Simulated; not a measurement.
# S8NdMo6, r2SCAN: a self-consistent calculation at fixed positions

Program: an electronic-structure code (development build), plane waves with its own PAW datasets. The cell is a known structure type with other elements put in, at an estimated volume. It was generated, and needn't be a real material.

## Input

Lengths are in Å, energies in eV and positions fractional. Keys for the starting density, mixing and convergence are left out.

```yaml
crystal:
  lattice:
    - [6.5128, 0.0, 0.0]
    - [0.034106, 6.51271, 0.0]
    - [0.034106, 0.033926, 6.51262]
  atoms:
    - { symbol: S, position: [0.37939, 0.12593, 0.74358] }
    - { symbol: S, position: [0.74358, 0.37939, 0.12593] }
    - { symbol: S, position: [0.12593, 0.74358, 0.37939] }
    - { symbol: S, position: [0.62061, 0.87407, 0.25642] }
    - { symbol: S, position: [0.25642, 0.62061, 0.87407] }
    - { symbol: S, position: [0.87407, 0.25642, 0.62061] }
    - { symbol: S, position: [0.24117, 0.24117, 0.24117] }
    - { symbol: S, position: [0.75883, 0.75883, 0.75883] }
    - { symbol: Nd, position: [0.0, 0.0, 0.0] }
    - { symbol: Mo, position: [0.22509, 0.41632, 0.56109] }
    - { symbol: Mo, position: [0.56109, 0.22509, 0.41632] }
    - { symbol: Mo, position: [0.41632, 0.56109, 0.22509] }
    - { symbol: Mo, position: [0.77491, 0.58368, 0.43891] }
    - { symbol: Mo, position: [0.43891, 0.77491, 0.58368] }
    - { symbol: Mo, position: [0.58368, 0.43891, 0.77491] }
kpoints:
  mp_grid: { grid: [3, 3, 3], shift: [0.5, 0.5, 0.5] }
magnetization:
  spin_polarized: false
scf:
  occupations: { method: fermi_dirac }
  lower_state_search: standard
hamiltonian:
  pseudopotentials: { kind: paw }
  xc: r2scan
basis:
  ecutwfc: 500
```

## Result

- Free energy: -44410.8070 eV per cell, -2960.7205 eV per atom (its zero depends on the PAW datasets)
- Energy extrapolated to zero smearing: -44410.5611 eV per cell
- Valence electrons: 146
- k-points at the start of the run: 6
- Spin: not polarised

Electrons near each atom are the smooth valence density's integral over a sphere (radii in Å: S 1.32, Nd 1.40, Mo 1.40). The spheres may overlap, only waves up to 11 Å⁻¹ are summed, and the values aren't ionic charges.

| Atom | Electrons |
|---|---|
| S 1 | 5.57 |
| S 2 | 5.57 |
| S 3 | 5.57 |
| S 4 | 5.57 |
| S 5 | 5.57 |
| S 6 | 5.57 |
| S 7 | 5.67 |
| S 8 | 5.67 |
| Nd 9 | 11.42 |
| Mo 10 | 12.98 |
| Mo 11 | 12.98 |
| Mo 12 | 12.98 |
| Mo 13 | 12.98 |
| Mo 14 | 12.98 |
| Mo 15 | 12.98 |

Long-wave Fourier components of the smooth valence density, as its integral over the cell times exp(-iG·r), in electrons:

| h k l | d, Å | Re | Im |
|---|---|---|---|
| 1 0 0 | 6.513 | -28.4 | 0.00 |
| 0 0 1 | 6.513 | -28.4 | 0.00 |
| 0 1 0 | 6.513 | -28.4 | 0.00 |
| 0 1 1 | 4.617 | 17.1 | 0.00 |
| 1 0 1 | 4.617 | 17.1 | 0.00 |
| 1 1 0 | 4.617 | 17.1 | 0.00 |
| 0 1 -1 | 4.593 | 16.1 | 0.00 |
| 1 0 -1 | 4.593 | 16.1 | 0.00 |
| 1 -1 0 | 4.593 | 16.1 | 0.00 |
| 1 1 1 | 3.780 | 23.4 | 0.00 |
| 1 1 -1 | 3.754 | 12.7 | 0.00 |
| 1 -1 1 | 3.754 | 12.7 | 0.00 |
| 1 -1 -1 | 3.754 | 12.7 | 0.00 |
| 2 0 0 | 3.256 | -0.03 | 0.00 |

This state isn't known to be the ground state.
